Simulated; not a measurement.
# CH4, a composed functional: a self-consistent calculation at fixed positions

Program: an electronic-structure code (development build), plane waves with its own PAW datasets. The system is an isolated atom, molecule or cluster in a periodic box.

## Input

Lengths are in Å, energies in eV and positions fractional. Keys for the starting density, mixing and convergence are left out.

```yaml
crystal:
  lattice:
    - [9.088558, 0.0, 0.0]
    - [0.0, 9.061095, 0.0]
    - [0.0, 0.0, 9.109278]
  atoms:
    - { symbol: C, position: [0.489920912, 0.506831983, 0.517215058] }
    - { symbol: H, position: [0.463522745, 0.411935709, 0.590243214] }
    - { symbol: H, position: [0.589309057, 0.557633576, 0.567453509] }
    - { symbol: H, position: [0.502390364, 0.510900702, 0.409756786] }
    - { symbol: H, position: [0.410690943, 0.588064291, 0.552016787] }
kpoints:
  mp_grid: { grid: [1, 1, 1], shift: [0.0, 0.0, 0.0] }
magnetization:
  spin_polarized: false
scf:
  occupations: { method: cold, width: 0.156 }
  lower_state_search: "off"
hamiltonian:
  pseudopotentials: { kind: paw }
  xc: { exchange: b88, correlation: lda }
basis:
  ecutwfc: 420
```

## Result

- Free energy: -324.3090 eV per cell, -64.8618 eV per atom (its zero depends on the PAW datasets)
- Energy extrapolated to zero smearing: -324.3090 eV per cell
- Valence electrons: 8
- k-points at the start of the run: 1
- Spin: not polarised

Electrons near each atom are the smooth valence density's integral over a sphere (radii in Å: C 1.06, H 0.66). The spheres may overlap, only waves up to 11 Å⁻¹ are summed, and the values aren't ionic charges.

| Atom | Electrons |
|---|---|
| C 1 | 4.68 |
| H 2 | 0.85 |
| H 3 | 0.86 |
| H 4 | 1.02 |
| H 5 | 0.90 |

Long-wave Fourier components of the smooth valence density, as its integral over the cell times exp(-iG·r), in electrons:

| h k l | d, Å | Re | Im |
|---|---|---|---|
| 0 0 1 | 9.109 | -7.17 | 1.10 |
| 1 0 0 | 9.089 | -7.26 | -0.44 |
| 0 1 0 | 9.061 | -7.24 | 0.55 |
| 1 0 1 | 6.434 | 6.60 | -0.53 |
| 1 0 -1 | 6.434 | 6.43 | 1.34 |
| 0 1 1 | 6.424 | 6.47 | -1.45 |
| 0 1 -1 | 6.424 | 6.53 | 0.38 |
| 1 1 0 | 6.417 | 6.59 | -0.07 |
| 1 -1 0 | 6.417 | 6.60 | 0.77 |
| 1 1 1 | 5.246 | -6.00 | 0.83 |
| 1 1 -1 | 5.246 | -5.87 | -0.65 |
| 1 -1 1 | 5.246 | -5.97 | 0.07 |
| 1 -1 -1 | 5.246 | -5.86 | -1.55 |
| 0 0 2 | 4.555 | 5.12 | -1.79 |

This state isn't known to be the ground state.
